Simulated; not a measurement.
# S8Cr5Tl, revPBE: a self-consistent calculation at fixed positions

Program: an electronic-structure code (development build), plane waves with its own PAW datasets. The cell is a known structure type with other elements put in, at an estimated volume. It was generated, and needn't be a real material.

## Input

Lengths are in Å, energies in eV and positions fractional. Keys for the starting density, mixing and convergence are left out.

```yaml
crystal:
  lattice:
    - [0.0, 3.456343, 0.0]
    - [8.990895, -1.728171, 0.0]
    - [2.182019, 0.0, -8.317369]
  atoms:
    - { symbol: S, position: [0.9262, 0.8524, 0.6613] }
    - { symbol: S, position: [0.0738, 0.1476, 0.3387] }
    - { symbol: Cr, position: [0.7954, 0.5908, 0.8336] }
    - { symbol: Cr, position: [0.2046, 0.4092, 0.1664] }
    - { symbol: S, position: [0.6681, 0.3362, 0.007] }
    - { symbol: S, position: [0.3319, 0.6638, 0.993] }
    - { symbol: Cr, position: [0.1571, 0.3142, 0.5181] }
    - { symbol: Cr, position: [0.8429, 0.6858, 0.4819] }
    - { symbol: S, position: [0.585, 0.17, 0.6789] }
    - { symbol: S, position: [0.415, 0.83, 0.3211] }
    - { symbol: S, position: [0.2604, 0.5208, 0.6575] }
    - { symbol: S, position: [0.7396, 0.4792, 0.3425] }
    - { symbol: Cr, position: [0.5, 0.0, 0.5] }
    - { symbol: Tl, position: [0.0, 0.0, 0.0] }
kpoints:
  mp_grid: { grid: [5, 2, 2], shift: [0.0, 0.0, 0.5] }
magnetization:
  spin_polarized: false
scf:
  occupations: { method: gaussian, width: 0.2125 }
  lower_state_search: "off"
hamiltonian:
  pseudopotentials: { kind: paw }
  xc: revpbe
basis:
  ecutwfc: 420
```

## Result

- Free energy: -35601.3954 eV per cell, -2542.9568 eV per atom (its zero depends on the PAW datasets)
- Energy extrapolated to zero smearing: -35601.1339 eV per cell
- Valence electrons: 131
- k-points at the start of the run: 10
- Spin: not polarised

Electrons near each atom are the smooth valence density's integral over a sphere (radii in Å: S 1.32, Cr 1.40, Tl 1.40). The spheres may overlap, only waves up to 11 Å⁻¹ are summed, and the values aren't ionic charges.

| Atom | Electrons |
|---|---|
| S 1 | 5.42 |
| S 2 | 5.42 |
| Cr 3 | 13.40 |
| Cr 4 | 13.40 |
| S 5 | 5.33 |
| S 6 | 5.33 |
| Cr 7 | 13.39 |
| Cr 8 | 13.39 |
| S 9 | 5.35 |
| S 10 | 5.35 |
| S 11 | 5.40 |
| S 12 | 5.40 |
| Cr 13 | 13.47 |
| Tl 14 | 11.12 |

Long-wave Fourier components of the smooth valence density, as its integral over the cell times exp(-iG·r), in electrons:

| h k l | d, Å | Re | Im |
|---|---|---|---|
| 0 1 0 | 8.697 | -12.2 | 0.00 |
| 0 0 1 | 8.317 | -19.8 | 0.00 |
| 0 1 1 | 6.957 | -17.1 | 0.00 |
| 0 1 -1 | 5.369 | 1.82 | 0.00 |
| 0 2 0 | 4.348 | 11.6 | 0.00 |
| 0 2 1 | 4.331 | 30.6 | 0.00 |
| 0 1 2 | 4.188 | 1.12 | 0.00 |
| 0 0 2 | 4.159 | 27.0 | 0.00 |
| 0 2 -1 | 3.506 | -3.68 | 0.00 |
| 0 2 2 | 3.478 | 17.3 | 0.00 |
| 0 1 -2 | 3.428 | 27.4 | 0.00 |
| 1 0 0 | 3.390 | 11.1 | 0.00 |
| 1 -1 0 | 3.390 | 11.1 | 0.00 |
| 1 0 1 | 3.195 | -8.16 | 0.00 |

This state isn't known to be the ground state.
